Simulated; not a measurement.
# Co4Er2Cr4, a composed functional: a self-consistent calculation at fixed positions

Program: an electronic-structure code (development build), plane waves with its own PAW datasets. The cell is a known structure type with other elements put in, at an estimated volume. It was generated, and needn't be a real material.

## Input

Lengths are in Å, energies in eV and positions fractional. Keys for the starting density, mixing and convergence are left out.

```yaml
crystal:
  lattice:
    - [3.90838822, 0.0, 0.0]
    - [0.0, 3.90838822, 0.0]
    - [0.0, 0.0, 8.7254608]
  atoms:
    - { symbol: Co, position: [0.0, 0.5, 0.6391] }
    - { symbol: Co, position: [0.5, 0.0, 0.3609] }
    - { symbol: Er, position: [0.0, 0.5, 0.2434] }
    - { symbol: Er, position: [0.5, 0.0, 0.7566] }
    - { symbol: Cr, position: [0.0, 0.0, 0.5] }
    - { symbol: Cr, position: [0.5, 0.5, 0.5] }
    - { symbol: Co, position: [0.0, 0.0, 0.0] }
    - { symbol: Co, position: [0.5, 0.5, 0.0] }
    - { symbol: Cr, position: [0.0, 0.5, 0.894] }
    - { symbol: Cr, position: [0.5, 0.0, 0.106] }
kpoints:
  mp_grid: { grid: [5, 5, 2], shift: [0.5, 0.5, 0.5] }
magnetization:
  spin_polarized: false
scf:
  occupations: { method: fermi_dirac, width: 0.0173 }
  lower_state_search: "off"
hamiltonian:
  pseudopotentials: { kind: paw }
  xc: { exchange: rpw86, correlation: none }
basis:
  ecutwfc: 420
```

## Result

- Free energy: -58039.2827 eV per cell, -5803.9283 eV per atom (its zero depends on the PAW datasets)
- Energy extrapolated to zero smearing: -58039.2549 eV per cell
- Valence electrons: 168
- k-points at the start of the run: 6
- Spin: not polarised

Electrons near each atom are the smooth valence density's integral over a sphere (radii in Å: Co 1.39, Er 1.40, Cr 1.40). The spheres may overlap, only waves up to 11 Å⁻¹ are summed, and the values aren't ionic charges.

| Atom | Electrons |
|---|---|
| Co 1 | 17.39 |
| Co 2 | 17.39 |
| Er 3 | 20.25 |
| Er 4 | 20.25 |
| Cr 5 | 13.82 |
| Cr 6 | 13.82 |
| Co 7 | 17.64 |
| Co 8 | 17.64 |
| Cr 9 | 14.41 |
| Cr 10 | 14.41 |

Long-wave Fourier components of the smooth valence density, as its integral over the cell times exp(-iG·r), in electrons:

| h k l | d, Å | Re | Im |
|---|---|---|---|
| 0 0 1 | 8.726 | 7.74 | 0.00 |
| 0 0 2 | 4.363 | 17.1 | 0.00 |
| 0 1 1 | 3.567 | 0.00 | -1.69 |
| 0 1 -1 | 3.567 | 0.00 | 1.69 |
| 1 0 1 | 3.567 | 0.00 | 1.69 |
| 1 0 -1 | 3.567 | 0.00 | -1.69 |
| 0 1 2 | 2.911 | 0.00 | 8.90 |
| 0 1 -2 | 2.911 | 0.00 | -8.90 |
| 1 0 2 | 2.911 | 0.00 | -8.90 |
| 1 0 -2 | 2.911 | 0.00 | 8.90 |
| 0 0 3 | 2.909 | 16.8 | 0.00 |
| 1 1 0 | 2.764 | -27.4 | 0.00 |
| 1 -1 0 | 2.764 | -27.4 | 0.00 |
| 1 1 1 | 2.635 | 6.87 | 0.00 |

This state isn't known to be the ground state.
